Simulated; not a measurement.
# YBr6LiCs2, Hartree-Fock: a self-consistent calculation at fixed positions

Program: an electronic-structure code (development build), plane waves with its own PAW datasets. The cell is a known structure type with other elements put in, at an estimated volume. It was generated, and needn't be a real material.

## Input

Lengths are in Å, energies in eV and positions fractional. Keys for the starting density, mixing and convergence are left out.

```yaml
crystal:
  lattice:
    - [0.0, 5.343039, 5.343039]
    - [5.343039, 0.0, 5.343039]
    - [5.343039, 5.343039, 0.0]
  atoms:
    - { symbol: "Y", position: [0.0, 0.0, 0.0] }
    - { symbol: Br, position: [0.74954, 0.25046, 0.25046] }
    - { symbol: Br, position: [0.25046, 0.74954, 0.25046] }
    - { symbol: Br, position: [0.25046, 0.74954, 0.74954] }
    - { symbol: Br, position: [0.74954, 0.25046, 0.74954] }
    - { symbol: Br, position: [0.25046, 0.25046, 0.74954] }
    - { symbol: Br, position: [0.74954, 0.74954, 0.25046] }
    - { symbol: Li, position: [0.5, 0.5, 0.5] }
    - { symbol: Cs, position: [0.25, 0.25, 0.25] }
    - { symbol: Cs, position: [0.75, 0.75, 0.75] }
kpoints:
  mp_grid: { grid: [2, 2, 2], shift: [0, 0, 0] }
magnetization:
  spin_polarized: false
scf:
  occupations: { method: gaussian, width: 0.0214 }
hamiltonian:
  pseudopotentials: { kind: paw }
  xc: hf
basis:
  ecutwfc: 420
```

## Result

The hybrid ran on the mesh above. Its free energy and density were then corrected to a 3×3×3 mesh, by adding the change that a PBE run showed between the two meshes.

- Free energy: -31703.8860 eV per cell, -3170.3886 eV per atom (its zero depends on the PAW datasets)
- Valence electrons: 74
- k-points at the start of the run: 3
- Spin: not polarised

Electrons near each atom are the smooth valence density's integral over a sphere (radii in Å: Y 1.40, Br 1.40, Li 1.40, Cs 1.40). The spheres may overlap, only waves up to 11 Å⁻¹ are summed, and the values aren't ionic charges.

| Atom | Electrons |
|---|---|
| Y 1 | 8.77 |
| Br 2 | 6.25 |
| Br 3 | 6.25 |
| Br 4 | 6.25 |
| Br 5 | 6.25 |
| Br 6 | 6.25 |
| Br 7 | 6.25 |
| Li 8 | 2.57 |
| Cs 9 | 6.67 |
| Cs 10 | 6.67 |

Long-wave Fourier components of the smooth valence density, as the integral over the cell of the density times exp(-iG·r), in electrons:

| h k l | d, Å | Re | Im |
|---|---|---|---|
| 0 0 1 | 6.170 | 6.09 | 0.00 |
| 0 1 0 | 6.170 | 6.09 | 0.00 |
| 1 0 0 | 6.170 | 6.09 | 0.00 |
| 1 1 1 | 6.170 | 6.09 | 0.00 |
| 0 1 1 | 5.343 | 9.05 | 0.00 |
| 1 0 1 | 5.343 | 9.05 | 0.00 |
| 1 1 0 | 5.343 | 9.05 | 0.00 |
| 0 1 -1 | 3.778 | 8.76 | 0.00 |
| 1 0 -1 | 3.778 | 8.76 | 0.00 |
| 1 1 2 | 3.778 | 8.76 | 0.00 |
| 1 2 1 | 3.778 | 8.76 | 0.00 |
| 1 -1 0 | 3.778 | 8.76 | 0.00 |
| 2 1 1 | 3.778 | 8.76 | 0.00 |
| 0 1 2 | 3.222 | 3.69 | 0.00 |

This state isn't known to be the ground state.
